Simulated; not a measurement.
# Tl2Se4Al2, r2SCAN with spin-orbit coupling: a self-consistent calculation at fixed positions

Program: an electronic-structure code (development build), plane waves with its own PAW datasets. The cell matches entry 7221238 of the Crystallography Open Database, at 0.978 times its volume per atom.

## Input

Lengths are in Å, energies in eV and positions fractional. Keys for the starting density, mixing and convergence are left out.

```yaml
crystal:
  lattice:
    - [0.0, 0.0, 6.27754]
    - [4.034994, -4.034994, 3.13877]
    - [4.034994, 4.034994, -3.13877]
  atoms:
    - { symbol: Tl, position: [0.25, 0.0, 0.0] }
    - { symbol: Tl, position: [0.75, 0.0, 0.0] }
    - { symbol: Se, position: [0.6667, 0.5, 0.8334] }
    - { symbol: Se, position: [0.1667, 0.1666, 0.5] }
    - { symbol: Se, position: [0.3333, 0.5, 0.1666] }
    - { symbol: Se, position: [0.8333, 0.8334, 0.5] }
    - { symbol: Al, position: [0.75, 0.5, 0.5] }
    - { symbol: Al, position: [0.25, 0.5, 0.5] }
kpoints:
  mp_grid: { grid: [4, 3, 3], shift: [0.0, 0.5, 0.5] }
magnetization:
  noncollinear: true
  spin_orbit: true
scf:
  occupations: { method: gaussian, width: 0.0192 }
hamiltonian:
  pseudopotentials: { kind: paw_fr }
  xc: r2scan
basis:
  ecutwfc: 500
```

## Result

- Free energy: -45837.8703 eV per cell, -5729.7338 eV per atom (its zero depends on the PAW datasets)
- Energy extrapolated to zero smearing: -45837.8703 eV per cell
- Valence electrons: 96
- k-points at the start of the run: 14
- Spin: spinor wavefunctions, with every site's spin moment under 0.01 μB

Electrons near each atom are the smooth valence density's integral over a sphere (radii in Å: Tl 1.40, Se 1.40, Al 1.40). The spheres may overlap, only waves up to 11 Å⁻¹ are summed, and the values aren't ionic charges.

| Atom | Electrons |
|---|---|
| Tl 1 | 11.15 |
| Tl 2 | 11.15 |
| Se 3 | 15.10 |
| Se 4 | 15.10 |
| Se 5 | 15.10 |
| Se 6 | 15.10 |
| Al 7 | 2.12 |
| Al 8 | 2.12 |

Long-wave Fourier components of the smooth valence density, as its integral over the cell times exp(-iG·r), in electrons:

| h k l | d, Å | Re | Im |
|---|---|---|---|
| 0 0 1 | 5.706 | 3.35 | 0.00 |
| 0 1 0 | 5.706 | 3.35 | 0.00 |
| 0 1 1 | 4.035 | -5.59 | 0.00 |
| 0 1 -1 | 4.035 | -5.59 | 0.00 |
| 2 1 -1 | 3.139 | 29.6 | 0.00 |
| 1 0 1 | 3.129 | -33.7 | 0.00 |
| 1 0 -2 | 3.129 | 33.7 | 0.00 |
| 1 1 1 | 3.129 | 33.7 | 0.00 |
| 1 1 -2 | 3.129 | -33.7 | 0.00 |
| 1 2 0 | 3.129 | -33.7 | 0.00 |
| 1 2 -1 | 3.129 | 33.7 | 0.00 |
| 1 -1 0 | 3.129 | 33.7 | 0.00 |
| 1 -1 -1 | 3.129 | -33.7 | 0.00 |
| 0 0 2 | 2.853 | 24.1 | 0.00 |

This state isn't known to be the ground state.
